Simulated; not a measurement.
# Cl4S4Nb2, LDA: a self-consistent calculation at fixed positions

Program: an electronic-structure code (development build), plane waves with its own PAW datasets. The cell is a known structure type with other elements put in, then strained and with its atoms displaced. It was generated, and needn't be a real material.

## Input

Lengths are in Å, energies in eV and positions fractional. Keys for the starting density, mixing and convergence are left out.

```yaml
crystal:
  lattice:
    - [6.276044, -0.155586, -0.120992]
    - [-3.273846, 5.613161, 0.212982]
    - [-2.780754, 1.96938, 6.514192]
  atoms:
    - { symbol: Cl, position: [0.586972, 0.341238, 0.221965] }
    - { symbol: Cl, position: [0.429482, 0.654308, 0.776399] }
    - { symbol: S, position: [0.919366, 0.113756, 0.663485] }
    - { symbol: S, position: [0.072735, 0.879481, 0.33541] }
    - { symbol: Cl, position: [0.159966, 0.523821, 0.220827] }
    - { symbol: Cl, position: [0.830327, 0.484255, 0.779368] }
    - { symbol: S, position: [0.264358, 0.057446, 0.844096] }
    - { symbol: S, position: [0.721716, 0.926274, 0.155393] }
    - { symbol: Nb, position: [0.122797, 0.253151, 0.997777] }
    - { symbol: Nb, position: [0.866145, 0.727415, 0.994449] }
kpoints:
  mp_grid: { grid: [4, 4, 3], shift: [0.0, 0.5, 0.0] }
magnetization:
  spin_polarized: false
scf:
  occupations: { method: fermi_dirac }
  lower_state_search: "off"
hamiltonian:
  pseudopotentials: { kind: paw }
  xc: lda
basis:
  ecutwfc: 420
```

## Result

- Free energy: -16549.2649 eV per cell, -1654.9265 eV per atom (its zero depends on the PAW datasets)
- Energy extrapolated to zero smearing: -16549.2619 eV per cell
- Valence electrons: 78
- k-points at the start of the run: 24
- Spin: not polarised

Electrons near each atom are the smooth valence density's integral over a sphere (radii in Å: Cl 1.28, S 1.32, Nb 1.40). The spheres may overlap, only waves up to 11 Å⁻¹ are summed, and the values aren't ionic charges.

| Atom | Electrons |
|---|---|
| Cl 1 | 6.23 |
| Cl 2 | 6.25 |
| S 3 | 5.27 |
| S 4 | 5.25 |
| Cl 5 | 6.21 |
| Cl 6 | 6.21 |
| S 7 | 5.28 |
| S 8 | 5.25 |
| Nb 9 | 11.24 |
| Nb 10 | 11.37 |

Long-wave Fourier components of the smooth valence density, as the integral over the cell of the density times exp(-iG·r), in electrons:

| h k l | d, Å | Re | Im |
|---|---|---|---|
| 0 0 1 | 6.406 | 26.5 | 0.52 |
| 1 -1 -1 | 5.323 | 14.4 | -2.00 |
| 0 1 0 | 5.264 | -3.89 | 0.68 |
| 1 0 0 | 5.215 | 16.7 | 1.32 |
| 1 -1 0 | 4.869 | 12.9 | -0.79 |
| 0 1 1 | 4.867 | -3.15 | 0.13 |
| 1 0 -1 | 4.558 | 8.67 | 0.51 |
| 1 0 1 | 3.673 | 6.79 | 0.43 |
| 1 -1 -2 | 3.600 | 2.01 | -0.73 |
| 0 1 -1 | 3.564 | -2.32 | 0.04 |
| 1 -2 -1 | 3.251 | -4.75 | 2.11 |
| 0 1 2 | 3.209 | 2.69 | -0.43 |
| 0 0 2 | 3.203 | -4.67 | 0.62 |
| 1 -1 1 | 3.198 | 7.31 | 0.64 |

This state isn't known to be the ground state.
